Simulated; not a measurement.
# Br4Be2, PBE with spin-orbit coupling: a self-consistent calculation at fixed positions

Program: an electronic-structure code (development build), plane waves with its own PAW datasets. The cell matches entry 1526850 of the Crystallography Open Database, at 1.050 times its volume per atom.

## Input

Lengths are in Å, energies in eV and positions fractional. Keys for the starting density, mixing and convergence are left out.

```yaml
crystal:
  lattice:
    - [0.0, 0.0, 5.633333]
    - [5.659756, 0.0, 0.0]
    - [2.829878, 5.287284, -2.816666]
  atoms:
    - { symbol: Br, position: [0.11501, 0.09919, 0.23002] }
    - { symbol: Br, position: [0.88499, 0.90081, 0.76998] }
    - { symbol: Br, position: [0.38499, 0.32921, 0.76998] }
    - { symbol: Br, position: [0.61501, 0.67079, 0.23002] }
    - { symbol: Be, position: [0.25, 0.0, 0.0] }
    - { symbol: Be, position: [0.75, 0.0, 0.0] }
kpoints:
  mp_grid: { grid: [4, 4, 4], shift: [0.0, 0.0, 0.0] }
magnetization:
  noncollinear: true
  spin_orbit: true
scf:
  occupations: { method: fermi_dirac }
hamiltonian:
  pseudopotentials: { kind: paw_fr }
  xc: pbe
basis:
  ecutwfc: 420
```

## Result

- Free energy: -11325.8391 eV per cell, -1887.6398 eV per atom (its zero depends on the PAW datasets)
- Energy extrapolated to zero smearing: -11325.8391 eV per cell
- Valence electrons: 32
- k-points at the start of the run: 18
- Spin: spinor wavefunctions, with every site's spin moment under 0.01 μB

Electrons near each atom are the smooth valence density's integral over a sphere (radii in Å: Br 1.40, Be 1.31). The spheres may overlap, only waves up to 11 Å⁻¹ are summed, and the values aren't ionic charges.

| Atom | Electrons |
|---|---|
| Br 1 | 6.15 |
| Br 2 | 6.15 |
| Br 3 | 6.15 |
| Br 4 | 6.15 |
| Be 5 | 2.08 |
| Be 6 | 2.08 |

Long-wave Fourier components of the smooth valence density, as its integral over the cell times exp(-iG·r), in electrons:

| h k l | d, Å | Re | Im |
|---|---|---|---|
| 0 0 1 | 5.287 | 5.15 | 0.00 |
| 0 1 0 | 4.990 | 5.70 | 0.00 |
| 0 1 1 | 4.990 | 5.70 | 0.00 |
| 1 1 -1 | 3.186 | 12.2 | 0.00 |
| 1 -1 -2 | 3.186 | -12.2 | 0.00 |
| 1 1 1 | 3.186 | -12.2 | 0.00 |
| 1 -1 0 | 3.186 | 12.2 | 0.00 |
| 0 1 2 | 2.992 | -0.62 | 0.00 |
| 0 1 -1 | 2.992 | -0.62 | 0.00 |
| 0 2 1 | 2.830 | -8.11 | 0.00 |
| 2 0 -1 | 2.817 | 9.43 | 0.00 |
| 0 0 2 | 2.644 | -7.61 | 0.00 |
| 0 2 0 | 2.495 | -0.45 | 0.00 |
| 0 2 2 | 2.495 | -0.45 | 0.00 |

This state isn't known to be the ground state.
